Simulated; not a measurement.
# Ce2BiN2, a composed functional: a self-consistent calculation at fixed positions

Program: an electronic-structure code (development build), plane waves with its own PAW datasets. The cell is a known structure type with other elements put in, then strained and with its atoms displaced. It was generated, and needn't be a real material.

## Input

Lengths are in Å, energies in eV and positions fractional. Keys for the starting density, mixing and convergence are left out.

```yaml
crystal:
  lattice:
    - [-0.010497, 4.039434, 0.001259]
    - [4.074778, -0.010497, -0.023254]
    - [2.071732, 2.012325, -6.906917]
  atoms:
    - { symbol: Ce, position: [0.27803, 0.334684, 0.317993] }
    - { symbol: Ce, position: [0.689054, 0.661714, 0.658264] }
    - { symbol: Bi, position: [0.02117, 0.041232, 0.992415] }
    - { symbol: "N", position: [0.197454, 0.78619, 0.478673] }
    - { symbol: "N", position: [0.769739, 0.252768, 0.508123] }
kpoints:
  mp_grid: { grid: [5, 5, 3], shift: [0.0, 0.5, 0.5] }
magnetization:
  spin_polarized: false
scf:
  occupations: { method: fermi_dirac }
  lower_state_search: standard
hamiltonian:
  pseudopotentials: { kind: paw }
  xc: { exchange: r2scan, correlation: pbe }
basis:
  ecutwfc: 500
```

## Result

- Free energy: -26363.5602 eV per cell, -5272.7120 eV per atom (its zero depends on the PAW datasets)
- Energy extrapolated to zero smearing: -26363.5355 eV per cell
- Valence electrons: 49
- k-points at the start of the run: 38
- Spin: not polarised

Electrons near each atom are the smooth valence density's integral over a sphere (radii in Å: Ce 1.40, Bi 1.40, N 1.02). The spheres may overlap, only waves up to 11 Å⁻¹ are summed, and the values aren't ionic charges.

| Atom | Electrons |
|---|---|
| Ce 1 | 9.49 |
| Ce 2 | 9.52 |
| Bi 3 | 12.85 |
| N 4 | 4.96 |
| N 5 | 4.95 |

Long-wave Fourier components of the smooth valence density, as its integral over the cell times exp(-iG·r), in electrons:

| h k l | d, Å | Re | Im |
|---|---|---|---|
| 0 0 1 | 6.896 | -5.78 | -0.47 |
| 0 1 1 | 3.920 | 3.35 | -2.71 |
| 0 1 0 | 3.896 | 3.99 | -2.80 |
| 1 0 0 | 3.877 | 8.33 | -1.51 |
| 1 0 1 | 3.876 | -1.64 | -2.87 |
| 0 0 2 | 3.448 | 10.7 | 0.60 |
| 0 1 2 | 3.067 | 16.7 | 0.20 |
| 1 0 -1 | 3.035 | 15.8 | -1.23 |
| 1 0 2 | 3.034 | 19.4 | 2.45 |
| 0 1 -1 | 3.032 | 15.4 | -2.76 |
| 1 -1 0 | 2.876 | 9.23 | 0.24 |
| 1 1 1 | 2.861 | 8.29 | -1.14 |
| 1 -1 -1 | 2.663 | 7.83 | 1.59 |
| 1 1 2 | 2.650 | 10.7 | -2.07 |

This state isn't known to be the ground state.
